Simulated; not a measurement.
# Pt4In2Sr4, PBE: a self-consistent calculation at fixed positions

Program: an electronic-structure code (development build), plane waves with its own PAW datasets. The cell is strained, with displaced atoms. It was generated, and needn't be a real material.

## Input

Lengths are in Å, energies in eV and positions fractional. Keys for the starting density, mixing and convergence are left out.

```yaml
crystal:
  lattice:
    - [4.96362, 2.932151, 0.009752]
    - [5.052212, -3.084015, -0.006568]
    - [1.842794, -0.050007, -7.820583]
  atoms:
    - { symbol: Pt, position: [0.300003, 0.003378, 0.006969] }
    - { symbol: Pt, position: [0.006679, 0.748294, 0.503065] }
    - { symbol: Pt, position: [0.723672, 0.980544, 0.998143] }
    - { symbol: Pt, position: [0.964137, 0.271813, 0.492835] }
    - { symbol: In, position: [0.122076, 0.920484, 0.740388] }
    - { symbol: In, position: [0.894137, 0.14377, 0.230571] }
    - { symbol: Sr, position: [0.504783, 0.192425, 0.651717] }
    - { symbol: Sr, position: [0.828756, 0.494491, 0.847013] }
    - { symbol: Sr, position: [0.497749, 0.777697, 0.370304] }
    - { symbol: Sr, position: [0.226785, 0.479398, 0.131462] }
kpoints:
  mp_grid: { grid: [4, 4, 3], shift: [0.5, 0.5, 0.0] }
magnetization:
  spin_polarized: false
scf:
  occupations: { method: fermi_dirac }
  lower_state_search: "off"
hamiltonian:
  pseudopotentials: { kind: paw }
  xc: pbe
basis:
  ecutwfc: 420
```

## Result

- Free energy: -75470.8475 eV per cell, -7547.0848 eV per atom (its zero depends on the PAW datasets)
- Energy extrapolated to zero smearing: -75470.7896 eV per cell
- Valence electrons: 138
- k-points at the start of the run: 24
- Spin: not polarised

Electrons near each atom are the smooth valence density's integral over a sphere (radii in Å: Pt 1.40, In 1.40, Sr 1.40). The spheres may overlap, only waves up to 11 Å⁻¹ are summed, and the values aren't ionic charges.

| Atom | Electrons |
|---|---|
| Pt 1 | 17.24 |
| Pt 2 | 17.01 |
| Pt 3 | 17.17 |
| Pt 4 | 17.12 |
| In 5 | 11.79 |
| In 6 | 11.77 |
| Sr 7 | 8.17 |
| Sr 8 | 8.14 |
| Sr 9 | 8.15 |
| Sr 10 | 8.11 |

Long-wave Fourier components of the smooth valence density, as its integral over the cell times exp(-iG·r), in electrons:

| h k l | d, Å | Re | Im |
|---|---|---|---|
| 0 0 1 | 7.821 | 0.57 | 0.60 |
| 0 1 0 | 5.183 | 33.0 | -2.39 |
| 1 0 0 | 5.056 | 28.4 | 1.81 |
| 1 1 0 | 4.873 | 4.15 | -4.74 |
| 1 1 1 | 4.640 | -12.7 | -0.18 |
| 0 1 1 | 4.596 | 16.5 | 1.16 |
| 1 0 1 | 4.486 | -21.1 | -1.58 |
| 0 1 -1 | 4.089 | 23.6 | -4.08 |
| 1 0 -1 | 4.041 | -25.1 | -2.40 |
| 0 0 2 | 3.910 | 30.0 | -3.58 |
| 1 1 -1 | 3.767 | -8.25 | 3.34 |
| 1 1 2 | 3.461 | -1.11 | 1.76 |
| 0 1 2 | 3.331 | 1.41 | 1.54 |
| 1 0 2 | 3.280 | -3.40 | 1.96 |

This state isn't known to be the ground state.
